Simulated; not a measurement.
# Te2Ho6Ru, PBE: a self-consistent calculation at fixed positions

Program: an electronic-structure code (development build), plane waves with its own PAW datasets. The cell is a known structure type with other elements put in, at an estimated volume. It was generated, and needn't be a real material.

## Input

Lengths are in Å, energies in eV and positions fractional. Keys for the starting density, mixing and convergence are left out.

```yaml
crystal:
  lattice:
    - [8.132699, 0.0, 0.0]
    - [-4.066349, 7.043128, 0.0]
    - [0.0, 0.0, 3.960395]
  atoms:
    - { symbol: Te, position: [0.3333, 0.6667, 0.0] }
    - { symbol: Te, position: [0.6667, 0.3333, 0.0] }
    - { symbol: Ho, position: [0.6011, 0.0, 0.5] }
    - { symbol: Ho, position: [0.3989, 0.3989, 0.5] }
    - { symbol: Ho, position: [0.0, 0.6011, 0.5] }
    - { symbol: Ru, position: [0.0, 0.0, 0.5] }
    - { symbol: Ho, position: [0.2385, 0.0, 0.0] }
    - { symbol: Ho, position: [0.7615, 0.7615, 0.0] }
    - { symbol: Ho, position: [0.0, 0.2385, 0.0] }
kpoints:
  mp_grid: { grid: [3, 3, 5], shift: [0.0, 0.0, 0.0] }
magnetization:
  spin_polarized: false
scf:
  occupations: { method: fermi_dirac }
  lower_state_search: "off"
hamiltonian:
  pseudopotentials: { kind: paw }
  xc: pbe
basis:
  ecutwfc: 420
```

## Result

- Free energy: -87747.2953 eV per cell, -9749.6995 eV per atom (its zero depends on the PAW datasets)
- Energy extrapolated to zero smearing: -87745.3711 eV per cell
- Valence electrons: 174
- k-points at the start of the run: 12
- Spin: not polarised

Electrons near each atom are the smooth valence density's integral over a sphere (radii in Å: Te 1.40, Ho 1.40, Ru 1.40). The spheres may overlap, only waves up to 11 Å⁻¹ are summed, and the values aren't ionic charges.

| Atom | Electrons |
|---|---|
| Te 1 | 14.29 |
| Te 2 | 14.29 |
| Ho 3 | 19.00 |
| Ho 4 | 19.00 |
| Ho 5 | 19.00 |
| Ru 6 | 15.27 |
| Ho 7 | 19.12 |
| Ho 8 | 19.11 |
| Ho 9 | 19.12 |

Long-wave Fourier components of the smooth valence density, as the integral over the cell of the density times exp(-iG·r), in electrons:

| h k l | d, Å | Re | Im |
|---|---|---|---|
| 0 1 0 | 7.043 | 10.6 | 0.00 |
| 1 0 0 | 7.043 | 10.6 | 0.00 |
| 1 -1 0 | 7.043 | 10.5 | 0.00 |
| 1 1 0 | 4.066 | 0.72 | 4.70 |
| 1 -2 0 | 4.066 | 0.72 | 4.70 |
| 2 -1 0 | 4.066 | 0.72 | -4.70 |
| 0 0 1 | 3.960 | 11.1 | 0.00 |
| 0 2 0 | 3.522 | 9.51 | 0.00 |
| 2 0 0 | 3.522 | 9.51 | 0.00 |
| 2 -2 0 | 3.522 | 9.53 | 0.00 |
| 0 1 1 | 3.452 | 4.58 | 0.00 |
| 0 1 -1 | 3.452 | 4.58 | 0.00 |
| 1 0 1 | 3.452 | 4.58 | 0.00 |
| 1 0 -1 | 3.452 | 4.58 | 0.00 |

This state isn't known to be the ground state. Spin polarisation was switched off, and a magnetic state may lie much lower.
